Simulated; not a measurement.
# AuMn, PBE0: a self-consistent calculation at fixed positions

Program: an electronic-structure code (development build), plane waves with its own PAW datasets. The cell is a known structure type with other elements put in, at an estimated volume. It was generated, and needn't be a real material.

## Input

Lengths are in Å, energies in eV and positions fractional. Keys for the starting density, mixing and convergence are left out.

```yaml
crystal:
  lattice:
    - [2.77995013, 0.0, 0.0]
    - [0.0, 2.77995013, 0.0]
    - [0.0, 0.0, 3.64372042]
  atoms:
    - { symbol: Au, position: [0.0, 0.0, 0.0] }
    - { symbol: Mn, position: [0.5, 0.5, 0.5], spin: 4.5 }
kpoints:
  mp_grid: { grid: [6, 6, 5], shift: [0, 0, 0] }
magnetization:
  spin_polarized: true
scf:
  occupations: { method: fermi_dirac, width: 0.0422 }
hamiltonian:
  pseudopotentials: { kind: paw }
  xc: pbe0
basis:
  ecutwfc: 420
```

## Result

- Free energy: -17047.7095 eV per cell, -8523.8547 eV per atom (its zero depends on the PAW datasets)
- Energy extrapolated to zero smearing: -17047.7089 eV per cell
- Valence electrons: 34
- k-points at the start of the run: 30
- Spin: collinear
- Total spin moment of the cell: about 4.2 μB

Electrons near each atom are the smooth valence density's integral over a sphere (radii in Å: Au 1.40, Mn 1.40). The spheres may overlap, only waves up to 11 Å⁻¹ are summed, and the values aren't ionic charges. The spin moments are the program's own, from other spheres that don't overlap.

| Atom | Electrons | Spin moment, μB |
|---|---|---|
| Au 1 | 18.27 | 0.07 |
| Mn 2 | 14.49 | 4.13 |

Long-wave Fourier components of the smooth valence density, as its integral over the cell times exp(-iG·r), in electrons:

| h k l | d, Å | Re | Im |
|---|---|---|---|
| 0 0 1 | 3.644 | 2.09 | 0.00 |
| 0 1 0 | 2.780 | 1.06 | 0.00 |
| 1 0 0 | 2.780 | 1.06 | 0.00 |
| 0 1 1 | 2.210 | 16.5 | 0.00 |
| 0 1 -1 | 2.210 | 16.5 | 0.00 |
| 1 0 1 | 2.210 | 16.5 | 0.00 |
| 1 0 -1 | 2.210 | 16.5 | 0.00 |
| 1 1 0 | 1.966 | 14.2 | 0.00 |
| 1 -1 0 | 1.966 | 14.2 | 0.00 |
| 0 0 2 | 1.822 | 12.7 | 0.00 |
| 1 1 1 | 1.730 | -1.14 | 0.00 |
| 1 1 -1 | 1.730 | -1.14 | 0.00 |
| 1 -1 1 | 1.730 | -1.14 | 0.00 |
| 1 -1 -1 | 1.730 | -1.14 | 0.00 |

This state isn't known to be the ground state.
